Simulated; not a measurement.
# Al4I2La4Ni, r2SCAN: a self-consistent calculation at fixed positions

Program: an electronic-structure code (development build), plane waves with its own PAW datasets. The cell is a crystal's, with a point defect. It was generated, and needn't be a real material.

## Input

Lengths are in Å, energies in eV and positions fractional. Keys for the starting density, mixing and convergence are left out.

```yaml
crystal:
  lattice:
    - [4.517439, 0.023331, 0.069094]
    - [-2.238515, 3.854516, -0.110602]
    - [0.278238, -0.35365, 18.558421]
  atoms:
    - { symbol: Al, position: [0.693939, 0.315214, 0.018896] }
    - { symbol: Al, position: [0.300509, 0.657724, 0.524941] }
    - { symbol: Al, position: [0.620393, 0.281795, 0.496505] }
    - { symbol: Al, position: [0.384857, 0.769382, 0.994025] }
    - { symbol: I, position: [0.323072, 0.645002, 0.258843] }
    - { symbol: I, position: [0.702787, 0.301392, 0.745416] }
    - { symbol: La, position: [0.009829, 0.986899, 0.113815] }
    - { symbol: La, position: [0.003142, 0.01391, 0.617933] }
    - { symbol: La, position: [0.011952, 0.036351, 0.380133] }
    - { symbol: La, position: [0.009533, 0.948961, 0.87731] }
    - { symbol: Ni, position: [0.340297, 0.732237, 0.711793] }
kpoints:
  mp_grid: { grid: [5, 5, 1], shift: [0.0, 0.0, 0.0] }
magnetization:
  spin_polarized: false
scf:
  occupations: { method: fermi_dirac }
  lower_state_search: "off"
hamiltonian:
  pseudopotentials: { kind: paw }
  xc: r2scan
total_charge: 1
basis:
  ecutwfc: 500
```

## Result

- Free energy: -48136.3405 eV per cell, -4376.0310 eV per atom (its zero depends on the PAW datasets)
- Energy extrapolated to zero smearing: -48136.2605 eV per cell
- Valence electrons: 107
- k-points at the start of the run: 13
- Spin: not polarised

Electrons near each atom are the smooth valence density's integral over a sphere (radii in Å: Al 1.40, I 1.40, La 1.40, Ni 1.38). The spheres may overlap, only waves up to 11 Å⁻¹ are summed, and the values aren't ionic charges.

| Atom | Electrons |
|---|---|
| Al 1 | 2.22 |
| Al 2 | 2.09 |
| Al 3 | 2.08 |
| Al 4 | 2.20 |
| I 5 | 15.10 |
| I 6 | 15.22 |
| La 7 | 8.13 |
| La 8 | 8.20 |
| La 9 | 8.06 |
| La 10 | 8.07 |
| Ni 11 | 17.66 |

Long-wave Fourier components of the smooth valence density, as its integral over the cell times exp(-iG·r), in electrons:

| h k l | d, Å | Re | Im |
|---|---|---|---|
| 0 0 1 | 18.541 | -5.59 | 17.9 |
| 0 0 2 | 9.271 | -33.7 | -8.26 |
| 0 0 3 | 6.180 | 15.2 | -13.0 |
| 0 0 4 | 4.635 | 14.3 | 8.51 |
| 1 0 0 | 3.918 | 3.01 | -13.4 |
| 1 -1 0 | 3.880 | -8.12 | 11.6 |
| 0 1 0 | 3.864 | 7.93 | 13.6 |
| 1 0 1 | 3.839 | -7.47 | -2.05 |
| 1 -1 1 | 3.833 | 12.2 | -21.5 |
| 1 0 -1 | 3.828 | 12.0 | 9.62 |
| 0 1 -1 | 3.812 | -3.02 | -2.67 |
| 1 -1 -1 | 3.763 | -6.59 | 10.4 |
| 0 1 1 | 3.753 | 5.64 | 1.47 |
| 0 0 5 | 3.708 | -18.8 | 4.66 |

This state isn't known to be the ground state.
